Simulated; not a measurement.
# IrCr2S4, r2SCAN: a self-consistent calculation at fixed positions

Program: an electronic-structure code (development build), plane waves with its own PAW datasets. The cell is a known structure type with other elements put in, then strained and with its atoms displaced. It was generated, and needn't be a real material.

## Input

Lengths are in Å, energies in eV and positions fractional. Keys for the starting density, mixing and convergence are left out.

```yaml
crystal:
  lattice:
    - [-0.011972, 3.419631, 0.028998]
    - [6.020924, -0.020793, 0.026712]
    - [-2.938031, 1.672635, -5.591713]
  atoms:
    - { symbol: Ir, position: [0.591532, 0.486638, 0.995698] }
    - { symbol: Cr, position: [0.257572, 0.768131, 0.496797] }
    - { symbol: Cr, position: [0.745202, 0.198061, 0.41436] }
    - { symbol: S, position: [0.800203, 0.46556, 0.250354] }
    - { symbol: S, position: [0.102108, 0.572017, 0.764188] }
    - { symbol: S, position: [0.290801, 0.962244, 0.27714] }
    - { symbol: S, position: [0.626037, 0.073685, 0.772935] }
kpoints:
  mp_grid: { grid: [6, 4, 3], shift: [0.0, 0.0, 0.0] }
magnetization:
  spin_polarized: true
scf:
  occupations: { method: fermi_dirac }
hamiltonian:
  pseudopotentials: { kind: paw }
  xc: r2scan
total_charge: 1
basis:
  ecutwfc: 500
```

## Result

- Free energy: -22351.2476 eV per cell, -3193.0354 eV per atom (its zero depends on the PAW datasets)
- Energy extrapolated to zero smearing: -22351.2088 eV per cell
- Valence electrons: 68
- k-points at the start of the run: 38
- Spin: collinear
- Total spin moment of the cell: about 5.8 μB

Electrons near each atom are the smooth valence density's integral over a sphere (radii in Å: Ir 1.40, Cr 1.40, S 1.32). The spheres may overlap, only waves up to 11 Å⁻¹ are summed, and the values aren't ionic charges. The spin moments are the program's own, from other spheres that don't overlap.

| Atom | Electrons | Spin moment, μB |
|---|---|---|
| Ir 1 | 16.40 | 0.02 |
| Cr 2 | 13.39 | 2.65 |
| Cr 3 | 13.55 | 2.50 |
| S 4 | 5.96 | -0.08 |
| S 5 | 5.38 | -0.03 |
| S 6 | 5.71 | -0.10 |
| S 7 | 5.40 | -0.08 |

Long-wave Fourier components of the smooth valence density, as its integral over the cell times exp(-iG·r), in electrons:

| h k l | d, Å | Re | Im |
|---|---|---|---|
| 0 0 1 | 5.593 | -7.96 | -6.04 |
| 0 1 0 | 5.322 | -8.72 | -0.58 |
| 0 1 -1 | 5.280 | -13.7 | -1.30 |
| 1 0 0 | 3.285 | -9.23 | 6.09 |
| 1 0 1 | 3.254 | -3.74 | 7.97 |
| 0 1 1 | 3.183 | -18.9 | -4.66 |
| 0 1 -2 | 3.156 | -15.1 | 0.96 |
| 0 2 -1 | 3.010 | 21.8 | 1.09 |
| 1 -1 1 | 2.982 | 20.0 | -4.64 |
| 1 1 0 | 2.965 | 24.2 | -3.37 |
| 0 0 2 | 2.796 | 13.5 | 10.7 |
| 0 2 0 | 2.661 | -0.27 | -3.28 |
| 1 -1 0 | 2.653 | -15.7 | -5.96 |
| 0 2 -2 | 2.640 | -13.6 | 7.03 |

This state isn't known to be the ground state.
